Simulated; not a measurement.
# GeO2NC3H9, r2SCAN: a self-consistent calculation at fixed positions

Program: an electronic-structure code (development build), plane waves with its own PAW datasets. The system is an isolated atom, molecule or cluster in a periodic box.

## Input

Lengths are in Å, energies in eV and positions fractional. Keys for the starting density, mixing and convergence are left out.

```yaml
crystal:
  lattice:
    - [14.890275, 0.0, 0.0]
    - [0.0, 12.958171, 0.0]
    - [0.0, 0.0, 16.775209]
  atoms:
    - { symbol: Ge, position: [0.4862171, 0.491583784, 0.447098629] }
    - { symbol: O, position: [0.434696809, 0.509931382, 0.547074789] }
    - { symbol: "N", position: [0.505484884, 0.549681981, 0.593804802] }
    - { symbol: C, position: [0.404784353, 0.495307969, 0.353016127] }
    - { symbol: C, position: [0.527005954, 0.462420944, 0.645674267] }
    - { symbol: C, position: [0.599695379, 0.478102269, 0.434928019] }
    - { symbol: O, position: [0.606110574, 0.490410186, 0.694316652] }
    - { symbol: H, position: [0.478837731, 0.604272703, 0.6301821] }
    - { symbol: H, position: [0.344379256, 0.522004479, 0.367017908] }
    - { symbol: H, position: [0.439805942, 0.538197197, 0.305683348] }
    - { symbol: H, position: [0.400626165, 0.413737468, 0.33301479] }
    - { symbol: H, position: [0.471568089, 0.445868084, 0.685412974] }
    - { symbol: H, position: [0.541570379, 0.395727297, 0.613404521] }
    - { symbol: H, position: [0.641666644, 0.47478173, 0.488912082] }
    - { symbol: H, position: [0.625261046, 0.461459926, 0.377113918] }
    - { symbol: H, position: [0.655620744, 0.473842406, 0.660749232] }
kpoints:
  mp_grid: { grid: [1, 1, 1], shift: [0.0, 0.0, 0.0] }
magnetization:
  spin_polarized: false
scf:
  occupations: { method: fermi_dirac }
  lower_state_search: "off"
hamiltonian:
  pseudopotentials: { kind: paw }
  xc: r2scan
basis:
  ecutwfc: 500
```

## Result

- Free energy: -6718.9564 eV per cell, -419.9348 eV per atom (its zero depends on the PAW datasets)
- Energy extrapolated to zero smearing: -6718.9564 eV per cell
- Valence electrons: 52
- k-points at the start of the run: 1
- Spin: not polarised

Electrons near each atom are the smooth valence density's integral over a sphere (radii in Å: Ge 1.40, O 0.95, N 1.02, C 1.06, H 0.66). The spheres may overlap, only waves up to 11 Å⁻¹ are summed, and the values aren't ionic charges.

| Atom | Electrons |
|---|---|
| Ge 1 | 13.80 |
| O 2 | 5.82 |
| N 3 | 5.54 |
| C 4 | 4.50 |
| C 5 | 4.81 |
| C 6 | 4.35 |
| O 7 | 5.94 |
| H 8 | 0.98 |
| H 9 | 1.00 |
| H 10 | 0.85 |
| H 11 | 0.85 |
| H 12 | 0.91 |
| H 13 | 0.96 |
| H 14 | 0.85 |
| H 15 | 0.89 |
| H 16 | 1.10 |

Long-wave Fourier components of the smooth valence density, as its integral over the cell times exp(-iG·r), in electrons:

| h k l | d, Å | Re | Im |
|---|---|---|---|
| 0 0 1 | 16.775 | -38.7 | 3.86 |
| 1 0 0 | 14.890 | -45.9 | 1.64 |
| 0 1 0 | 12.958 | -49.6 | -1.71 |
| 1 0 1 | 11.136 | 28.7 | -3.65 |
| 1 0 -1 | 11.136 | 40.7 | 3.67 |
| 0 1 1 | 10.255 | 36.7 | -2.58 |
| 0 1 -1 | 10.255 | 37.4 | 4.36 |
| 1 1 0 | 9.775 | 44.9 | -0.24 |
| 1 -1 0 | 9.775 | 42.8 | -2.84 |
| 1 1 1 | 8.446 | -27.9 | 2.92 |
| 1 1 -1 | 8.446 | -40.1 | -4.38 |
| 1 -1 1 | 8.446 | -27.0 | 3.38 |
| 1 -1 -1 | 8.446 | -37.9 | -2.29 |
| 0 0 2 | 8.388 | 11.9 | -0.26 |

This state isn't known to be the ground state.
